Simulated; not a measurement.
# SmAs, PBE: a self-consistent calculation at fixed positions

Program: an electronic-structure code (development build), plane waves with its own PAW datasets. The cell is disordered. It was generated, and needn't be a real material.

## Input

Lengths are in Å, energies in eV and positions fractional. Keys for the starting density, mixing and convergence are left out.

```yaml
crystal:
  lattice:
    - [3.56956, 0.152805, -0.112072]
    - [-0.39132, 4.157672, -0.555829]
    - [-0.129148, -0.039384, 3.900422]
  atoms:
    - { symbol: Sm, position: [0.723547, 0.793714, 0.593529] }
    - { symbol: As, position: [0.194896, 0.245336, 0.225948] }
kpoints:
  mp_grid: { grid: [5, 4, 5], shift: [0.0, 0.0, 0.5] }
magnetization:
  spin_polarized: false
scf:
  occupations: { method: fermi_dirac }
  lower_state_search: "off"
hamiltonian:
  pseudopotentials: { kind: paw }
  xc: pbe
basis:
  ecutwfc: 420
```

## Result

- Free energy: -13098.0552 eV per cell, -6549.0276 eV per atom (its zero depends on the PAW datasets)
- Energy extrapolated to zero smearing: -13097.6482 eV per cell
- Valence electrons: 31
- k-points at the start of the run: 51
- Spin: not polarised

Electrons near each atom are the smooth valence density's integral over a sphere (radii in Å: Sm 1.40, As 1.40). The spheres may overlap, only waves up to 11 Å⁻¹ are summed, and the values aren't ionic charges.

| Atom | Electrons |
|---|---|
| Sm 1 | 13.64 |
| As 2 | 13.96 |

Long-wave Fourier components of the smooth valence density, as its integral over the cell times exp(-iG·r), in electrons:

| h k l | d, Å | Re | Im |
|---|---|---|---|
| 0 1 0 | 4.166 | 3.40 | -1.36 |
| 0 0 1 | 3.855 | -7.14 | -5.67 |
| 1 0 0 | 3.562 | 2.17 | -0.69 |
| 0 1 -1 | 3.054 | 12.8 | -9.66 |
| 1 -1 0 | 2.785 | 16.4 | 6.42 |
| 1 0 -1 | 2.715 | 14.6 | -3.91 |
| 0 1 1 | 2.648 | -14.8 | -6.60 |
| 1 1 0 | 2.635 | -16.0 | -2.49 |
| 1 0 1 | 2.527 | -10.7 | -10.8 |
| 1 1 -1 | 2.337 | 7.67 | -4.91 |
| 1 -1 1 | 2.300 | -2.73 | -6.25 |
| 1 -1 -1 | 2.217 | -4.46 | 2.45 |
| 0 2 0 | 2.083 | -12.0 | 2.46 |
| 1 1 1 | 2.043 | 0.55 | 2.74 |

This state isn't known to be the ground state.
